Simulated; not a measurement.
# O7Be6Sr2, r2SCAN: a self-consistent calculation at fixed positions

Program: an electronic-structure code (development build), plane waves with its own PAW datasets. The cell is a crystal's, with a point defect. It was generated, and needn't be a real material.

## Input

Lengths are in Å, energies in eV and positions fractional. Keys for the starting density, mixing and convergence are left out.

```yaml
crystal:
  lattice:
    - [4.582609, -0.063123, 0.029914]
    - [-2.345971, 4.046962, -0.008884]
    - [0.058122, 0.013626, 9.063526]
  atoms:
    - { symbol: O, position: [0.656179, 0.332092, 0.252665] }
    - { symbol: O, position: [0.336215, 0.66382, 0.757066] }
    - { symbol: Be, position: [0.992692, 0.992295, 0.996361] }
    - { symbol: Be, position: [0.000383, 0.977645, 0.499296] }
    - { symbol: O, position: [0.66976, 0.006445, 0.001582] }
    - { symbol: O, position: [0.328718, 0.338521, 0.497363] }
    - { symbol: O, position: [0.004228, 0.673031, 0.001363] }
    - { symbol: O, position: [0.672831, 0.998007, 0.494866] }
    - { symbol: O, position: [0.988946, 0.672278, 0.495231] }
    - { symbol: Sr, position: [0.344174, 0.670796, 0.248407] }
    - { symbol: Sr, position: [0.65341, 0.329338, 0.748882] }
    - { symbol: Be, position: [0.340766, 0.666396, 0.567766] }
    - { symbol: Be, position: [0.336134, 0.658898, 0.936733] }
    - { symbol: Be, position: [0.659407, 0.343608, 0.078824] }
    - { symbol: Be, position: [0.661063, 0.330013, 0.431138] }
kpoints:
  mp_grid: { grid: [5, 5, 2], shift: [0.0, 0.5, 0.5] }
magnetization:
  spin_polarized: false
scf:
  occupations: { method: fermi_dirac, width: 0.0345 }
  lower_state_search: "off"
hamiltonian:
  pseudopotentials: { kind: paw }
  xc: r2scan
basis:
  ecutwfc: 500
```

## Result

- Free energy: -11671.7435 eV per cell, -778.1162 eV per atom (its zero depends on the PAW datasets)
- Energy extrapolated to zero smearing: -11671.7435 eV per cell
- Valence electrons: 74
- k-points at the start of the run: 25
- Spin: not polarised

Electrons near each atom are the smooth valence density's integral over a sphere (radii in Å: O 0.95, Be 1.31, Sr 1.40). The spheres may overlap, only waves up to 11 Å⁻¹ are summed, and the values aren't ionic charges.

| Atom | Electrons |
|---|---|
| O 1 | 5.83 |
| O 2 | 5.78 |
| Be 3 | 3.88 |
| Be 4 | 5.30 |
| O 5 | 5.88 |
| O 6 | 5.91 |
| O 7 | 5.90 |
| O 8 | 5.91 |
| O 9 | 5.96 |
| Sr 10 | 8.06 |
| Sr 11 | 8.04 |
| Be 12 | 3.94 |
| Be 13 | 3.63 |
| Be 14 | 3.52 |
| Be 15 | 4.40 |

Long-wave Fourier components of the smooth valence density, as its integral over the cell times exp(-iG·r), in electrons:

| h k l | d, Å | Re | Im |
|---|---|---|---|
| 0 0 1 | 9.063 | -5.63 | -0.71 |
| 0 0 2 | 4.532 | 7.89 | 1.05 |
| 1 -1 0 | 4.027 | -14.8 | -0.09 |
| 0 1 0 | 4.014 | -8.71 | 4.55 |
| 1 0 0 | 3.933 | -9.83 | 4.43 |
| 1 -1 1 | 3.693 | -5.68 | 0.32 |
| 0 1 1 | 3.675 | 2.66 | 4.03 |
| 1 -1 -1 | 3.667 | -5.49 | 0.08 |
| 0 1 -1 | 3.666 | 2.27 | 4.32 |
| 1 0 1 | 3.625 | 2.62 | 3.48 |
| 1 0 -1 | 3.591 | 1.69 | 3.18 |
| 1 -1 2 | 3.025 | 5.05 | 0.00 |
| 0 0 3 | 3.021 | -5.00 | -1.34 |
| 0 1 2 | 3.010 | 11.7 | 4.08 |

This state isn't known to be the ground state.
